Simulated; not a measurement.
# Hg2AgCuBr2O2, a composed functional: a self-consistent calculation at fixed positions

Program: an electronic-structure code (development build), plane waves with its own PAW datasets. The cell is a crystal's, with a point defect. It was generated, and needn't be a real material.

## Input

Lengths are in Å, energies in eV and positions fractional. Keys for the starting density, mixing and convergence are left out.

```yaml
crystal:
  lattice:
    - [3.876367, -0.015466, -0.026092]
    - [-0.015466, 3.92072, 0.008235]
    - [-0.072555, 0.022898, 10.815839]
  atoms:
    - { symbol: Hg, position: [0.192427, 0.308457, 0.901139] }
    - { symbol: Hg, position: [0.76797, 0.739413, 0.134165] }
    - { symbol: Ag, position: [0.224946, 0.2122, 0.324716] }
    - { symbol: Cu, position: [0.71709, 0.755354, 0.646763] }
    - { symbol: Br, position: [0.265824, 0.21252, 0.60792] }
    - { symbol: Br, position: [0.771605, 0.753358, 0.389166] }
    - { symbol: O, position: [0.792777, 0.27431, 0.002832] }
    - { symbol: O, position: [0.246279, 0.758976, 0.005447] }
kpoints:
  mp_grid: { grid: [5, 5, 2], shift: [0.5, 0.0, 0.0] }
magnetization:
  spin_polarized: false
scf:
  occupations: { method: methfessel_paxton, width: 0.0738 }
  lower_state_search: "off"
hamiltonian:
  pseudopotentials: { kind: paw }
  xc: { exchange: slater, correlation: vwn5 }
basis:
  ecutwfc: 420
```

## Result

- Free energy: -47553.0544 eV per cell, -5944.1318 eV per atom (its zero depends on the PAW datasets)
- Energy extrapolated to zero smearing: -47553.0536 eV per cell
- Valence electrons: 104
- k-points at the start of the run: 26
- Spin: not polarised

Electrons near each atom are the smooth valence density's integral over a sphere (radii in Å: Hg 1.40, Ag 1.40, Cu 1.40, Br 1.40, O 0.95). The spheres may overlap, only waves up to 11 Å⁻¹ are summed, and the values aren't ionic charges.

| Atom | Electrons |
|---|---|
| Hg 1 | 18.74 |
| Hg 2 | 18.46 |
| Ag 3 | 17.89 |
| Cu 4 | 18.07 |
| Br 5 | 6.01 |
| Br 6 | 6.08 |
| O 7 | 5.53 |
| O 8 | 5.45 |

Long-wave Fourier components of the smooth valence density, as its integral over the cell times exp(-iG·r), in electrons:

| h k l | d, Å | Re | Im |
|---|---|---|---|
| 0 0 1 | 10.815 | 10.6 | -5.12 |
| 0 0 2 | 5.407 | 2.31 | -4.68 |
| 0 1 0 | 3.921 | -1.69 | 2.87 |
| 1 0 0 | 3.876 | 7.49 | 1.87 |
| 0 1 1 | 3.691 | -9.34 | -8.87 |
| 0 1 -1 | 3.681 | -6.42 | -0.18 |
| 1 0 -1 | 3.664 | 9.01 | -0.96 |
| 1 0 1 | 3.633 | 5.75 | -7.83 |
| 0 0 3 | 3.605 | 26.0 | 12.8 |
| 0 1 2 | 3.180 | 39.6 | -4.14 |
| 1 0 -2 | 3.171 | -40.5 | -10.1 |
| 0 1 -2 | 3.168 | -46.7 | 0.25 |
| 1 0 2 | 3.131 | 44.5 | 6.20 |
| 1 -1 0 | 2.767 | 41.9 | 7.18 |

This state isn't known to be the ground state.
